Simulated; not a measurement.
# Ba2CaOsO6, r2SCAN: a self-consistent calculation at fixed positions

Program: an electronic-structure code (development build), plane waves with its own PAW datasets. The cell matches entry 1529019 of the Crystallography Open Database, at 1.023 times its volume per atom.

## Input

Lengths are in Å, energies in eV and positions fractional. Keys for the starting density, mixing and convergence are left out.

```yaml
crystal:
  lattice:
    - [0.0, 4.211839, 4.211839]
    - [4.211839, 0.0, 4.211839]
    - [4.211839, 4.211839, 0.0]
  atoms:
    - { symbol: Ba, position: [0.25, 0.25, 0.25] }
    - { symbol: Ba, position: [0.75, 0.75, 0.75] }
    - { symbol: Ca, position: [0.5, 0.5, 0.5] }
    - { symbol: Os, position: [0.0, 0.0, 0.0] }
    - { symbol: O, position: [0.767, 0.233, 0.233] }
    - { symbol: O, position: [0.233, 0.767, 0.233] }
    - { symbol: O, position: [0.233, 0.767, 0.767] }
    - { symbol: O, position: [0.767, 0.233, 0.767] }
    - { symbol: O, position: [0.233, 0.233, 0.767] }
    - { symbol: O, position: [0.767, 0.767, 0.233] }
kpoints:
  mp_grid: { grid: [4, 4, 4], shift: [0.0, 0.0, 0.0] }
magnetization:
  spin_polarized: false
scf:
  occupations: { method: fermi_dirac }
  lower_state_search: "off"
hamiltonian:
  pseudopotentials: { kind: paw }
  xc: r2scan
basis:
  ecutwfc: 500
```

## Result

- Free energy: -28569.0711 eV per cell, -2856.9071 eV per atom (its zero depends on the PAW datasets)
- Energy extrapolated to zero smearing: -28568.9576 eV per cell
- Valence electrons: 82
- k-points at the start of the run: 8
- Spin: not polarised

Electrons near each atom are the smooth valence density's integral over a sphere (radii in Å: Ba 1.40, Ca 1.40, Os 1.40, O 0.95). The spheres may overlap, only waves up to 11 Å⁻¹ are summed, and the values aren't ionic charges.

| Atom | Electrons |
|---|---|
| Ba 1 | 7.33 |
| Ba 2 | 7.33 |
| Ca 3 | 8.83 |
| Os 4 | 15.44 |
| O 5 | 5.70 |
| O 6 | 5.70 |
| O 7 | 5.70 |
| O 8 | 5.70 |
| O 9 | 5.70 |
| O 10 | 5.70 |

Long-wave Fourier components of the smooth valence density, as its integral over the cell times exp(-iG·r), in electrons:

| h k l | d, Å | Re | Im |
|---|---|---|---|
| 0 0 1 | 4.863 | 8.15 | 0.00 |
| 0 1 0 | 4.863 | 8.15 | 0.00 |
| 1 0 0 | 4.863 | 8.15 | 0.00 |
| 1 1 1 | 4.863 | 8.15 | 0.00 |
| 0 1 1 | 4.212 | 18.4 | 0.00 |
| 1 0 1 | 4.212 | 18.4 | 0.00 |
| 1 1 0 | 4.212 | 18.4 | 0.00 |
| 0 1 -1 | 2.978 | 12.5 | 0.00 |
| 1 0 -1 | 2.978 | 12.5 | 0.00 |
| 1 1 2 | 2.978 | 12.5 | 0.00 |
| 1 2 1 | 2.978 | 12.5 | 0.00 |
| 1 -1 0 | 2.978 | 12.5 | 0.00 |
| 2 1 1 | 2.978 | 12.5 | 0.00 |
| 0 1 2 | 2.540 | 1.64 | 0.00 |

This state isn't known to be the ground state.
